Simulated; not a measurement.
# Pt7Sn2K4, r2SCAN: a self-consistent calculation at fixed positions

Program: an electronic-structure code (development build), plane waves with its own PAW datasets. The cell is a known structure type with other elements put in, then strained and with its atoms displaced. It was generated, and needn't be a real material.

## Input

Lengths are in Å, energies in eV and positions fractional. Keys for the starting density, mixing and convergence are left out.

```yaml
crystal:
  lattice:
    - [6.516692, -0.011265, -0.01937]
    - [-3.268102, 5.643317, 0.011333]
    - [-3.289176, 1.887567, 9.230621]
  atoms:
    - { symbol: Pt, position: [0.783711, 0.229445, 0.754857] }
    - { symbol: Pt, position: [0.76997, 0.782262, 0.787767] }
    - { symbol: Pt, position: [0.199704, 0.228507, 0.773861] }
    - { symbol: Pt, position: [0.247906, 0.803292, 0.214982] }
    - { symbol: Pt, position: [0.817325, 0.800215, 0.246755] }
    - { symbol: Pt, position: [0.229386, 0.210276, 0.247147] }
    - { symbol: Pt, position: [0.974312, 0.980533, 0.007942] }
    - { symbol: Sn, position: [0.384866, 0.528618, 0.356026] }
    - { symbol: Sn, position: [0.535013, 0.459176, 0.629362] }
    - { symbol: K, position: [0.18265, 0.823386, 0.563038] }
    - { symbol: K, position: [0.775989, 0.174103, 0.43568] }
    - { symbol: K, position: [0.332126, 0.698916, 0.950305] }
    - { symbol: K, position: [0.647639, 0.344122, 0.047085] }
kpoints:
  mp_grid: { grid: [3, 3, 2], shift: [0.0, 0.0, 0.0] }
magnetization:
  spin_polarized: false
scf:
  occupations: { method: fermi_dirac, width: 0.0351 }
  lower_state_search: "off"
hamiltonian:
  pseudopotentials: { kind: paw }
  xc: r2scan
basis:
  ecutwfc: 500
```

## Result

- Free energy: -106004.6232 eV per cell, -8154.2018 eV per atom (its zero depends on the PAW datasets)
- Energy extrapolated to zero smearing: -106004.6112 eV per cell
- Valence electrons: 190
- k-points at the start of the run: 10
- Spin: not polarised

Electrons near each atom are the smooth valence density's integral over a sphere (radii in Å: Pt 1.40, Sn 1.40, K 1.40). The spheres may overlap, only waves up to 11 Å⁻¹ are summed, and the values aren't ionic charges.

| Atom | Electrons |
|---|---|
| Pt 1 | 16.94 |
| Pt 2 | 16.96 |
| Pt 3 | 16.92 |
| Pt 4 | 17.15 |
| Pt 5 | 16.87 |
| Pt 6 | 17.13 |
| Pt 7 | 17.04 |
| Sn 8 | 12.99 |
| Sn 9 | 12.60 |
| K 10 | 7.83 |
| K 11 | 7.83 |
| K 12 | 7.84 |
| K 13 | 7.86 |

Long-wave Fourier components of the smooth valence density, as its integral over the cell times exp(-iG·r), in electrons:

| h k l | d, Å | Re | Im |
|---|---|---|---|
| 0 0 1 | 9.220 | 12.0 | -1.81 |
| 1 -1 -1 | 5.542 | 15.8 | -1.68 |
| 0 1 0 | 5.524 | 13.6 | 0.72 |
| 1 0 0 | 5.515 | 9.82 | -3.59 |
| 1 0 -1 | 5.226 | 48.2 | 2.96 |
| 0 1 1 | 5.222 | 44.1 | 1.33 |
| 1 -1 0 | 5.221 | 46.5 | 1.98 |
| 0 0 2 | 4.610 | -51.5 | 2.99 |
| 1 -1 -2 | 4.387 | 0.66 | -11.5 |
| 0 1 -1 | 4.368 | -4.06 | 12.3 |
| 1 0 1 | 4.357 | -11.1 | 2.83 |
| 1 0 -2 | 3.957 | -0.88 | 1.96 |
| 0 1 2 | 3.950 | -0.06 | 4.37 |
| 1 -1 1 | 3.942 | 2.56 | -1.85 |

This state isn't known to be the ground state.
